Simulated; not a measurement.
# Fe2S2, r2SCANh: a self-consistent calculation at fixed positions

Program: an electronic-structure code (development build), plane waves with its own PAW datasets. The cell is strained, with displaced atoms. It was generated, and needn't be a real material.

## Input

Lengths are in Å, energies in eV and positions fractional. Keys for the starting density, mixing and convergence are left out.

```yaml
crystal:
  lattice:
    - [3.366803, 0.001633, 0.005799]
    - [-1.681987, 2.86356, -0.000817]
    - [0.009789, 0.004059, 5.566939]
  atoms:
    - { symbol: Fe, position: [0.003912, 0.003914, 0.00438], spin: 4.0 }
    - { symbol: Fe, position: [0.024953, 0.013343, 0.489634], spin: 4.0 }
    - { symbol: S, position: [0.310438, 0.659832, 0.253969] }
    - { symbol: S, position: [0.709717, 0.356045, 0.752441] }
kpoints:
  mp_grid: { grid: [4, 4, 2], shift: [0, 0, 0] }
magnetization:
  spin_polarized: true
scf:
  occupations: { method: fermi_dirac }
hamiltonian:
  pseudopotentials: { kind: paw }
  xc: r2scanh
basis:
  ecutwfc: 500
```

## Result

The hybrid ran on the mesh above. Its free energy and density were then corrected to a 6×6×3 mesh, by adding the change that an r2SCAN run showed between the two meshes.

- Free energy: -10783.0533 eV per cell, -2695.7633 eV per atom (its zero depends on the PAW datasets)
- Valence electrons: 44
- k-points at the start of the run: 20
- Spin: collinear
- Total spin moment of the cell: about 0.0 μB

Electrons near each atom are the smooth valence density's integral over a sphere (radii in Å: Fe 1.40, S 1.32). The spheres may overlap, only waves up to 11 Å⁻¹ are summed, and the values aren't ionic charges. The spin moments are the program's own, from other spheres that don't overlap.

| Atom | Electrons | Spin moment, μB |
|---|---|---|
| Fe 1 | 15.76 | -3.22 |
| Fe 2 | 15.79 | 3.19 |
| S 3 | 5.81 | 0.01 |
| S 4 | 5.71 | -0.01 |

Long-wave Fourier components of the smooth valence density, as the integral over the cell of the density times exp(-iG·r), in electrons:

| h k l | d, Å | Re | Im |
|---|---|---|---|
| 0 0 1 | 5.567 | -0.02 | -1.31 |
| 1 0 0 | 2.904 | 20.6 | -1.92 |
| 1 -1 0 | 2.901 | 19.3 | -0.78 |
| 0 1 0 | 2.864 | 19.3 | -1.06 |
| 0 0 2 | 2.784 | 17.0 | 1.02 |
| 1 0 1 | 2.579 | -3.74 | 0.72 |
| 1 -1 1 | 2.575 | 3.13 | -0.32 |
| 1 0 -1 | 2.571 | 4.03 | 2.16 |
| 1 -1 -1 | 2.571 | -3.00 | 1.70 |
| 0 1 1 | 2.549 | 3.07 | -0.57 |
| 0 1 -1 | 2.546 | -2.94 | 1.66 |
| 1 0 2 | 2.013 | 17.4 | -0.93 |
| 1 -1 2 | 2.011 | 17.9 | -0.03 |
| 1 -1 -2 | 2.006 | 17.7 | -1.22 |

This state isn't known to be the ground state. The atoms' spin moments are those before the correction to the finer mesh. A hybrid can settle in a wrong state on a partly filled d or f shell, so these values are doubtful.
